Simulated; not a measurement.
# Ru2Ga4, r2SCAN: a self-consistent calculation at fixed positions

Program: an electronic-structure code (development build), plane waves with its own PAW datasets. The cell is a known structure type with other elements put in, at an estimated volume. It was generated, and needn't be a real material.

## Input

Lengths are in Å, energies in eV and positions fractional. Keys for the starting density, mixing and convergence are left out.

```yaml
crystal:
  lattice:
    - [0.0, 4.755108, 0.0]
    - [0.0, -2.377554, 4.387439]
    - [4.134135, 2.377554, 0.0]
  atoms:
    - { symbol: Ru, position: [0.0, 0.0, 0.0] }
    - { symbol: Ru, position: [0.25, 0.5, 0.5] }
    - { symbol: Ga, position: [0.67, 0.0, 0.66] }
    - { symbol: Ga, position: [0.33, 0.0, 0.34] }
    - { symbol: Ga, position: [0.58, 0.5, 0.84] }
    - { symbol: Ga, position: [0.92, 0.5, 0.16] }
kpoints:
  mp_grid: { grid: [5, 4, 4], shift: [0.5, 0.5, 0.5] }
magnetization:
  spin_polarized: false
scf:
  occupations: { method: cold, width: 0.0332 }
  lower_state_search: "off"
hamiltonian:
  pseudopotentials: { kind: paw }
  xc: r2scan
basis:
  ecutwfc: 500
```

## Result

- Free energy: -26945.0841 eV per cell, -4490.8473 eV per atom (its zero depends on the PAW datasets)
- Energy extrapolated to zero smearing: -26945.0841 eV per cell
- Valence electrons: 84
- k-points at the start of the run: 40
- Spin: not polarised

Electrons near each atom are the smooth valence density's integral over a sphere (radii in Å: Ru 1.40, Ga 1.40). The spheres may overlap, only waves up to 11 Å⁻¹ are summed, and the values aren't ionic charges.

| Atom | Electrons |
|---|---|
| Ru 1 | 15.25 |
| Ru 2 | 15.25 |
| Ga 3 | 12.38 |
| Ga 4 | 12.38 |
| Ga 5 | 12.38 |
| Ga 6 | 12.38 |

Long-wave Fourier components of the smooth valence density, as its integral over the cell times exp(-iG·r), in electrons:

| h k l | d, Å | Re | Im |
|---|---|---|---|
| 1 0 0 | 3.731 | 1.74 | -1.74 |
| 1 0 1 | 3.731 | 1.74 | 1.74 |
| 1 -1 0 | 3.731 | 1.74 | 1.74 |
| 1 -1 1 | 3.731 | 1.74 | -1.74 |
| 0 1 1 | 3.009 | -0.05 | 0.00 |
| 0 1 -1 | 3.009 | -0.05 | 0.00 |
| 1 1 0 | 2.385 | -0.12 | -0.12 |
| 1 1 1 | 2.385 | -0.12 | 0.12 |
| 1 -2 0 | 2.385 | -0.12 | 0.12 |
| 1 -2 1 | 2.385 | -0.12 | -0.12 |
| 1 0 2 | 2.301 | 22.5 | -22.5 |
| 1 0 -1 | 2.301 | 22.5 | 22.5 |
| 1 -1 2 | 2.301 | 22.5 | 22.5 |
| 1 -1 -1 | 2.301 | 22.5 | -22.5 |

This state isn't known to be the ground state.
